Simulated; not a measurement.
# Bi4S4Br4, PBE: a self-consistent calculation at fixed positions

Program: an electronic-structure code (development build), plane waves with its own PAW datasets. The cell matches entry 1535795 of the Crystallography Open Database, at 1.027 times its volume per atom.

## Input

Lengths are in Å, energies in eV and positions fractional. Keys for the starting density, mixing and convergence are left out.

```yaml
crystal:
  lattice:
    - [8.090878, 0.0, 0.0]
    - [0.0, 9.785726, 0.0]
    - [0.0, 0.0, 4.045439]
  atoms:
    - { symbol: Bi, position: [0.138, 0.135, 0.25] }
    - { symbol: Bi, position: [0.862, 0.865, 0.75] }
    - { symbol: Bi, position: [0.638, 0.365, 0.25] }
    - { symbol: Bi, position: [0.362, 0.635, 0.75] }
    - { symbol: S, position: [0.8, 0.04, 0.25] }
    - { symbol: S, position: [0.2, 0.96, 0.75] }
    - { symbol: S, position: [0.3, 0.46, 0.25] }
    - { symbol: S, position: [0.7, 0.54, 0.75] }
    - { symbol: Br, position: [0.48, 0.82, 0.25] }
    - { symbol: Br, position: [0.52, 0.18, 0.75] }
    - { symbol: Br, position: [0.98, 0.68, 0.25] }
    - { symbol: Br, position: [0.02, 0.32, 0.75] }
kpoints:
  mp_grid: { grid: [3, 2, 5], shift: [0.0, 0.0, 0.5] }
magnetization:
  spin_polarized: false
scf:
  occupations: { method: cold, width: 0.0841 }
  lower_state_search: "off"
hamiltonian:
  pseudopotentials: { kind: paw }
  xc: pbe
basis:
  ecutwfc: 420
```

## Result

- Free energy: -64331.9914 eV per cell, -5360.9993 eV per atom (its zero depends on the PAW datasets)
- Energy extrapolated to zero smearing: -64331.9914 eV per cell
- Valence electrons: 112
- k-points at the start of the run: 12
- Spin: not polarised

Electrons near each atom are the smooth valence density's integral over a sphere (radii in Å: Bi 1.40, S 1.32, Br 1.40). The spheres may overlap, only waves up to 11 Å⁻¹ are summed, and the values aren't ionic charges.

| Atom | Electrons |
|---|---|
| Bi 1 | 12.62 |
| Bi 2 | 12.62 |
| Bi 3 | 12.62 |
| Bi 4 | 12.62 |
| S 5 | 5.23 |
| S 6 | 5.23 |
| S 7 | 5.23 |
| S 8 | 5.23 |
| Br 9 | 6.08 |
| Br 10 | 6.08 |
| Br 11 | 6.08 |
| Br 12 | 6.08 |

Long-wave Fourier components of the smooth valence density, as its integral over the cell times exp(-iG·r), in electrons:

| h k l | d, Å | Re | Im |
|---|---|---|---|
| 1 1 0 | 6.236 | 17.7 | 0.00 |
| 1 -1 0 | 6.236 | 17.7 | 0.00 |
| 0 2 0 | 4.893 | -2.96 | 0.00 |
| 1 2 0 | 4.187 | -22.1 | 0.00 |
| 1 -2 0 | 4.187 | 22.1 | 0.00 |
| 2 0 0 | 4.045 | -2.19 | 0.00 |
| 0 1 1 | 3.739 | -17.6 | 0.00 |
| 0 1 -1 | 3.739 | 17.6 | 0.00 |
| 2 1 0 | 3.739 | -29.7 | 0.00 |
| 2 -1 0 | 3.739 | 29.7 | 0.00 |
| 1 1 1 | 3.394 | -6.76 | 0.00 |
| 1 1 -1 | 3.394 | 6.76 | 0.00 |
| 1 -1 1 | 3.394 | -6.76 | 0.00 |
| 1 -1 -1 | 3.394 | 6.76 | 0.00 |

This state isn't known to be the ground state.
